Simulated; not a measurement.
# N4Th3, a composed functional: a self-consistent calculation at fixed positions

Program: an electronic-structure code (development build), plane waves with its own PAW datasets. The cell is strained, with displaced atoms. It was generated, and needn't be a real material.

## Input

Lengths are in Å, energies in eV and positions fractional. Keys for the starting density, mixing and convergence are left out.

```yaml
crystal:
  lattice:
    - [3.916803, 0.008774, 0.01402]
    - [-1.950803, 3.36618, -0.06738]
    - [0.027967, -2.411285, 9.267109]
  atoms:
    - { symbol: "N", position: [0.361886, 0.762182, 0.119457] }
    - { symbol: "N", position: [0.605024, 0.22232, 0.865332] }
    - { symbol: Th, position: [0.946265, 0.941619, 0.991122] }
    - { symbol: Th, position: [0.241474, 0.463086, 0.653089] }
    - { symbol: Th, position: [0.7352, 0.54606, 0.32024] }
    - { symbol: "N", position: [0.15112, 0.283015, 0.398512] }
    - { symbol: "N", position: [0.866355, 0.741634, 0.615499] }
kpoints:
  mp_grid: { grid: [4, 4, 1], shift: [0, 0, 0] }
magnetization:
  spin_polarized: false
scf:
  occupations: { method: fermi_dirac, width: 0.0173 }
hamiltonian:
  pseudopotentials: { kind: paw }
  xc: { exchange: pbe, correlation: pbe, exx: { coeff: 0.205 } }
basis:
  ecutwfc: 420
```

## Result

The hybrid ran on the mesh above. Its free energy and density were then corrected to a 5×6×2 mesh, by adding the change that a PBE run showed between the two meshes.

- Free energy: -41244.6059 eV per cell, -5892.0866 eV per atom (its zero depends on the PAW datasets)
- Valence electrons: 56
- k-points at the start of the run: 10
- Spin: not polarised

Electrons near each atom are the smooth valence density's integral over a sphere (radii in Å: N 1.02, Th 1.40). The spheres may overlap, only waves up to 11 Å⁻¹ are summed, and the values aren't ionic charges.

| Atom | Electrons |
|---|---|
| N 1 | 4.78 |
| N 2 | 4.77 |
| Th 3 | 8.55 |
| Th 4 | 8.76 |
| Th 5 | 8.60 |
| N 6 | 5.03 |
| N 7 | 5.04 |

Long-wave Fourier components of the smooth valence density, as its integral over the cell times exp(-iG·r), in electrons:

| h k l | d, Å | Re | Im |
|---|---|---|---|
| 0 0 1 | 9.222 | -0.77 | 0.43 |
| 0 0 2 | 4.611 | 1.74 | -0.62 |
| 1 0 0 | 3.363 | 3.62 | 0.69 |
| 0 1 -1 | 3.359 | 7.83 | 1.01 |
| 1 -1 0 | 3.345 | 6.73 | -0.08 |
| 1 0 -1 | 3.304 | -3.53 | 1.38 |
| 1 -1 1 | 3.301 | -5.61 | -1.60 |
| 0 1 0 | 3.247 | -4.59 | 1.96 |
| 0 0 3 | 3.074 | 10.0 | 1.55 |
| 0 1 -2 | 3.072 | -5.08 | 0.17 |
| 1 0 1 | 3.032 | -3.72 | 2.24 |
| 1 -1 -1 | 3.008 | -5.00 | -0.78 |
| 1 -1 2 | 2.916 | 9.07 | 2.54 |
| 1 0 -2 | 2.908 | 10.3 | 0.17 |

This state isn't known to be the ground state.
